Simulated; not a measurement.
# YPt2Si2, r2SCAN: a self-consistent calculation at fixed positions

Program: an electronic-structure code (development build), plane waves with its own PAW datasets. The cell is a known structure type with other elements put in, then strained and with its atoms displaced. It was generated, and needn't be a real material.

## Input

Lengths are in Å, energies in eV and positions fractional. Keys for the starting density, mixing and convergence are left out.

```yaml
crystal:
  lattice:
    - [-0.081734, 4.089645, -0.040828]
    - [4.074244, -0.081734, -0.039858]
    - [2.044995, 2.053882, -4.899855]
  atoms:
    - { symbol: "Y", position: [0.901767, 0.034296, 0.034221] }
    - { symbol: Pt, position: [0.828799, 0.308938, 0.454961] }
    - { symbol: Pt, position: [0.268213, 0.752074, 0.515598] }
    - { symbol: Si, position: [0.419457, 0.400812, 0.188017] }
    - { symbol: Si, position: [0.641531, 0.586202, 0.750914] }
kpoints:
  mp_grid: { grid: [5, 5, 4], shift: [0.0, 0.0, 0.5] }
magnetization:
  spin_polarized: false
scf:
  occupations: { method: fermi_dirac }
  lower_state_search: "off"
hamiltonian:
  pseudopotentials: { kind: paw }
  xc: r2scan
basis:
  ecutwfc: 500
```

## Result

- Free energy: -30215.1072 eV per cell, -6043.0214 eV per atom (its zero depends on the PAW datasets)
- Energy extrapolated to zero smearing: -30215.0701 eV per cell
- Valence electrons: 55
- k-points at the start of the run: 50
- Spin: not polarised

Electrons near each atom are the smooth valence density's integral over a sphere (radii in Å: Y 1.40, Pt 1.40, Si 1.40). The spheres may overlap, only waves up to 11 Å⁻¹ are summed, and the values aren't ionic charges.

| Atom | Electrons |
|---|---|
| Y 1 | 9.07 |
| Pt 2 | 17.41 |
| Pt 3 | 17.36 |
| Si 4 | 4.17 |
| Si 5 | 4.29 |

Long-wave Fourier components of the smooth valence density, as the integral over the cell of the density times exp(-iG·r), in electrons:

| h k l | d, Å | Re | Im |
|---|---|---|---|
| 0 0 1 | 4.858 | -20.0 | -4.18 |
| 1 0 1 | 3.795 | 3.26 | 2.67 |
| 0 1 1 | 3.783 | 3.19 | -3.36 |
| 1 0 0 | 3.739 | 7.30 | 2.90 |
| 0 1 0 | 3.728 | -1.13 | -0.67 |
| 1 -1 0 | 2.944 | -15.9 | 5.72 |
| 1 1 1 | 2.828 | -12.0 | 9.05 |
| 1 0 2 | 2.564 | 1.18 | 1.33 |
| 0 1 2 | 2.560 | 7.64 | -2.36 |
| 1 -1 1 | 2.518 | 21.5 | 2.00 |
| 1 -1 -1 | 2.518 | 19.4 | -0.07 |
| 1 0 -1 | 2.513 | -3.02 | 5.54 |
| 0 1 -1 | 2.510 | 10.7 | -1.87 |
| 1 1 2 | 2.475 | 21.0 | -5.52 |

This state isn't known to be the ground state.
